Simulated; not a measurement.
# Ni3Os3In3, r2SCAN: a self-consistent calculation at fixed positions

Program: an electronic-structure code (development build), plane waves with its own PAW datasets. The cell is a known structure type with other elements put in, then strained and with its atoms displaced. It was generated, and needn't be a real material.

## Input

Lengths are in Å, energies in eV and positions fractional. Keys for the starting density, mixing and convergence are left out.

```yaml
crystal:
  lattice:
    - [6.899721, -0.088163, 0.100657]
    - [-3.526212, 5.889069, -0.018877]
    - [0.050402, 0.018185, 3.496843]
  atoms:
    - { symbol: Ni, position: [0.371229, 0.682696, 0.970891] }
    - { symbol: Ni, position: [0.680741, 0.289586, 0.041773] }
    - { symbol: Os, position: [0.576762, 0.995757, 0.523086] }
    - { symbol: Os, position: [0.456435, 0.454146, 0.477349] }
    - { symbol: Os, position: [0.025672, 0.620965, 0.482623] }
    - { symbol: Ni, position: [0.032001, 0.024959, 0.506916] }
    - { symbol: In, position: [0.282146, 0.032024, 0.12638] }
    - { symbol: In, position: [0.742113, 0.786725, 0.959535] }
    - { symbol: In, position: [0.001095, 0.219016, 0.981959] }
kpoints:
  mp_grid: { grid: [3, 3, 5], shift: [0.0, 0.0, 0.0] }
magnetization:
  spin_polarized: false
scf:
  occupations: { method: fermi_dirac }
  lower_state_search: "off"
hamiltonian:
  pseudopotentials: { kind: paw }
  xc: r2scan
basis:
  ecutwfc: 500
```

## Result

- Free energy: -68554.4337 eV per cell, -7617.1593 eV per atom (its zero depends on the PAW datasets)
- Energy extrapolated to zero smearing: -68554.2580 eV per cell
- Valence electrons: 141
- k-points at the start of the run: 23
- Spin: not polarised

Electrons near each atom are the smooth valence density's integral over a sphere (radii in Å: Ni 1.38, Os 1.40, In 1.40). The spheres may overlap, only waves up to 11 Å⁻¹ are summed, and the values aren't ionic charges.

| Atom | Electrons |
|---|---|
| Ni 1 | 18.02 |
| Ni 2 | 17.88 |
| Os 3 | 14.85 |
| Os 4 | 14.63 |
| Os 5 | 14.43 |
| Ni 6 | 18.57 |
| In 7 | 12.04 |
| In 8 | 11.99 |
| In 9 | 11.92 |

Long-wave Fourier components of the smooth valence density, as its integral over the cell times exp(-iG·r), in electrons:

| h k l | d, Å | Re | Im |
|---|---|---|---|
| 1 -1 0 | 6.008 | 0.72 | 5.75 |
| 1 0 0 | 5.872 | -5.71 | 0.30 |
| 0 1 0 | 5.843 | 11.6 | 0.07 |
| 0 0 1 | 3.496 | 5.39 | -4.63 |
| 2 -1 0 | 3.448 | 17.7 | -12.9 |
| 1 -2 0 | 3.430 | 22.0 | -1.50 |
| 1 1 0 | 3.354 | 24.6 | -3.53 |
| 1 -1 1 | 3.048 | -26.8 | 12.6 |
| 1 0 1 | 3.045 | -17.7 | 8.16 |
| 0 1 1 | 3.015 | -15.2 | -4.60 |
| 2 -2 0 | 3.004 | 15.7 | 10.2 |
| 1 -1 -1 | 2.996 | -1.60 | 6.83 |
| 0 1 -1 | 2.985 | -0.43 | -2.62 |
| 1 0 -1 | 2.964 | -11.3 | 5.44 |

This state isn't known to be the ground state.
